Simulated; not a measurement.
# Mn2F6Ag2, a composed functional: a self-consistent calculation at fixed positions

Program: an electronic-structure code (development build), plane waves with its own PAW datasets. The cell is a known structure type with other elements put in, then strained and with its atoms displaced. It was generated, and needn't be a real material.

## Input

Lengths are in Å, energies in eV and positions fractional. Keys for the starting density, mixing and convergence are left out.

```yaml
crystal:
  lattice:
    - [-2.899054, 2.723929, 3.738275]
    - [2.796156, -2.778813, 3.702236]
    - [2.935389, 2.815148, -3.77947]
  atoms:
    - { symbol: Mn, position: [0.509812, 0.030279, 0.502499] }
    - { symbol: Mn, position: [0.97917, 0.472555, 0.479099] }
    - { symbol: F, position: [0.748533, 0.219675, 0.479002] }
    - { symbol: F, position: [0.260161, 0.771316, 0.507908] }
    - { symbol: Ag, position: [0.248807, 0.262839, 0.983725] }
    - { symbol: Ag, position: [0.756345, 0.73764, 0.025987] }
    - { symbol: F, position: [0.723639, 0.237365, 0.969391] }
    - { symbol: F, position: [0.223121, 0.243733, 0.495059] }
    - { symbol: F, position: [0.277949, 0.762088, 0.062533] }
    - { symbol: F, position: [0.768203, 0.721175, 0.508344] }
kpoints:
  mp_grid: { grid: [4, 4, 5], shift: [0.5, 0.0, 0.0] }
magnetization:
  spin_polarized: false
scf:
  occupations: { method: fermi_dirac }
  lower_state_search: "off"
hamiltonian:
  pseudopotentials: { kind: paw }
  xc: { exchange: rpw86, correlation: pbe }
basis:
  ecutwfc: 420
```

## Result

- Free energy: -28006.0838 eV per cell, -2800.6084 eV per atom (its zero depends on the PAW datasets)
- Energy extrapolated to zero smearing: -28005.8821 eV per cell
- Valence electrons: 110
- k-points at the start of the run: 40
- Spin: not polarised

Electrons near each atom are the smooth valence density's integral over a sphere (radii in Å: Mn 1.40, F 0.96, Ag 1.40). The spheres may overlap, only waves up to 11 Å⁻¹ are summed, and the values aren't ionic charges.

| Atom | Electrons |
|---|---|
| Mn 1 | 16.09 |
| Mn 2 | 15.43 |
| F 3 | 6.88 |
| F 4 | 6.73 |
| Ag 5 | 17.80 |
| Ag 6 | 17.80 |
| F 7 | 6.74 |
| F 8 | 6.75 |
| F 9 | 6.75 |
| F 10 | 6.73 |

Long-wave Fourier components of the smooth valence density, as its integral over the cell times exp(-iG·r), in electrons:

| h k l | d, Å | Re | Im |
|---|---|---|---|
| 1 0 -1 | 4.600 | -3.84 | -0.42 |
| 0 1 0 | 4.481 | -0.41 | -4.42 |
| 0 1 -1 | 4.473 | -8.48 | 2.30 |
| 1 0 0 | 4.412 | -0.17 | 2.37 |
| 0 0 1 | 4.007 | -6.80 | -3.80 |
| 1 -1 0 | 3.957 | -6.31 | -1.71 |
| 1 1 -1 | 3.719 | 6.09 | 2.30 |
| 1 -1 -1 | 2.865 | 33.9 | -1.11 |
| 1 -1 1 | 2.769 | 33.5 | 2.81 |
| 1 1 -2 | 2.767 | -32.3 | 0.22 |
| 2 0 -1 | 2.721 | -32.8 | -1.46 |
| 0 2 -1 | 2.699 | -31.2 | 2.21 |
| 1 1 0 | 2.687 | -32.0 | -1.53 |
| 1 0 -2 | 2.442 | 0.55 | -0.53 |

This state isn't known to be the ground state.
